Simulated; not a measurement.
# Sr6Pt2N6, r2SCAN: a self-consistent calculation at fixed positions

Program: an electronic-structure code (development build), plane waves with its own PAW datasets. The cell is a known structure type with other elements put in, at an estimated volume. It was generated, and needn't be a real material.

## Input

Lengths are in Å, energies in eV and positions fractional. Keys for the starting density, mixing and convergence are left out.

```yaml
crystal:
  lattice:
    - [7.623781, 0.0, 0.0]
    - [-3.811891, 6.602392, 0.0]
    - [0.0, 0.0, 5.438378]
  atoms:
    - { symbol: Sr, position: [0.35678, 0.28378, 0.25] }
    - { symbol: Sr, position: [0.073, 0.35678, 0.75] }
    - { symbol: Sr, position: [0.71622, 0.073, 0.25] }
    - { symbol: Sr, position: [0.64322, 0.71622, 0.75] }
    - { symbol: Sr, position: [0.927, 0.64322, 0.25] }
    - { symbol: Sr, position: [0.28378, 0.927, 0.75] }
    - { symbol: Pt, position: [0.3333, 0.6667, 0.25] }
    - { symbol: Pt, position: [0.6666, 0.3333, 0.75] }
    - { symbol: "N", position: [0.0922, 0.3988, 0.25] }
    - { symbol: "N", position: [0.6934, 0.0922, 0.75] }
    - { symbol: "N", position: [0.6012, 0.6934, 0.25] }
    - { symbol: "N", position: [0.9078, 0.6012, 0.75] }
    - { symbol: "N", position: [0.3066, 0.9078, 0.25] }
    - { symbol: "N", position: [0.3988, 0.3066, 0.75] }
kpoints:
  mp_grid: { grid: [3, 3, 4], shift: [0.0, 0.0, 0.0] }
magnetization:
  spin_polarized: false
scf:
  occupations: { method: fermi_dirac }
  lower_state_search: "off"
hamiltonian:
  pseudopotentials: { kind: paw }
  xc: r2scan
basis:
  ecutwfc: 500
```

## Result

- Free energy: -48720.6788 eV per cell, -3480.0485 eV per atom (its zero depends on the PAW datasets)
- Energy extrapolated to zero smearing: -48720.5889 eV per cell
- Valence electrons: 126
- k-points at the start of the run: 15
- Spin: not polarised

Electrons near each atom are the smooth valence density's integral over a sphere (radii in Å: Sr 1.40, Pt 1.40, N 1.02). The spheres may overlap, only waves up to 11 Å⁻¹ are summed, and the values aren't ionic charges.

| Atom | Electrons |
|---|---|
| Sr 1 | 8.12 |
| Sr 2 | 8.12 |
| Sr 3 | 8.12 |
| Sr 4 | 8.12 |
| Sr 5 | 8.12 |
| Sr 6 | 8.12 |
| Pt 7 | 17.54 |
| Pt 8 | 17.54 |
| N 9 | 4.81 |
| N 10 | 4.81 |
| N 11 | 4.81 |
| N 12 | 4.81 |
| N 13 | 4.81 |
| N 14 | 4.81 |

Long-wave Fourier components of the smooth valence density, as its integral over the cell times exp(-iG·r), in electrons:

| h k l | d, Å | Re | Im |
|---|---|---|---|
| 0 1 0 | 6.602 | -18.0 | 0.00 |
| 1 -1 0 | 6.602 | -18.0 | 0.00 |
| 1 0 0 | 6.602 | -18.0 | 0.00 |
| 0 1 1 | 4.198 | 23.1 | 0.00 |
| 0 1 -1 | 4.198 | -23.1 | 0.00 |
| 1 -1 1 | 4.198 | 23.1 | 0.01 |
| 1 -1 -1 | 4.198 | -23.1 | -0.01 |
| 1 0 1 | 4.198 | -23.1 | -0.01 |
| 1 0 -1 | 4.198 | 23.1 | 0.01 |
| 1 -2 0 | 3.812 | 1.53 | 0.01 |
| 1 1 0 | 3.812 | 1.53 | 0.01 |
| 2 -1 0 | 3.812 | 1.53 | 0.02 |
| 0 2 0 | 3.301 | -17.7 | 0.00 |
| 2 -2 0 | 3.301 | -17.7 | -0.01 |

This state isn't known to be the ground state.
